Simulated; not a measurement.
# RuAg, a composed functional: a self-consistent calculation at fixed positions

Program: an electronic-structure code (development build), plane waves with its own PAW datasets. The cell is a known structure type with other elements put in, then strained and with its atoms displaced. It was generated, and needn't be a real material.

## Input

Lengths are in Å, energies in eV and positions fractional. Keys for the starting density, mixing and convergence are left out.

```yaml
crystal:
  lattice:
    - [3.074445, 0.043778, -0.009712]
    - [-1.499309, 2.61247, 0.075122]
    - [-1.536519, 0.955931, 3.815759]
  atoms:
    - { symbol: Ru, position: [0.494351, 0.503642, 0.500664] }
    - { symbol: Ag, position: [0.060226, 0.081361, 0.011277] }
kpoints:
  mp_grid: { grid: [5, 5, 3], shift: [0, 0, 0] }
magnetization:
  spin_polarized: false
scf:
  occupations: { method: fermi_dirac }
hamiltonian:
  pseudopotentials: { kind: paw }
  xc: { exchange: pbe, correlation: pbe, exx: { coeff: 0.14 } }
basis:
  ecutwfc: 420
```

## Result

The hybrid ran on the mesh above. Its free energy and density were then corrected to a 7×7×5 mesh, by adding the change that a PBE run showed between the two meshes.

- Free energy: -13468.5742 eV per cell, -6734.2871 eV per atom (its zero depends on the PAW datasets)
- Valence electrons: 35
- k-points at the start of the run: 38
- Spin: not polarised

Electrons near each atom are the smooth valence density's integral over a sphere (radii in Å: Ru 1.40, Ag 1.40). The spheres may overlap, only waves up to 11 Å⁻¹ are summed, and the values aren't ionic charges.

| Atom | Electrons |
|---|---|
| Ru 1 | 15.16 |
| Ag 2 | 18.51 |

Long-wave Fourier components of the smooth valence density, as its integral over the cell times exp(-iG·r), in electrons:

| h k l | d, Å | Re | Im |
|---|---|---|---|
| 0 0 1 | 3.783 | 2.97 | -0.98 |
| 1 0 0 | 2.628 | 2.10 | -4.49 |
| 1 -1 -1 | 2.572 | 2.66 | 1.73 |
| 0 1 0 | 2.533 | 1.47 | -5.17 |
| 0 1 1 | 2.437 | 16.5 | -6.00 |
| 1 0 -1 | 2.410 | 17.5 | -2.86 |
| 1 -1 0 | 2.350 | 17.3 | 1.77 |
| 1 0 1 | 1.972 | 13.0 | -3.37 |
| 1 -1 -2 | 1.958 | 13.4 | 2.56 |
| 0 0 2 | 1.892 | 12.8 | -1.13 |
| 0 1 -1 | 1.880 | 12.1 | -3.34 |
| 0 1 2 | 1.766 | 0.92 | -4.02 |
| 1 0 -2 | 1.717 | 2.09 | -1.70 |
| 1 -1 1 | 1.689 | 2.23 | 0.16 |

This state isn't known to be the ground state.
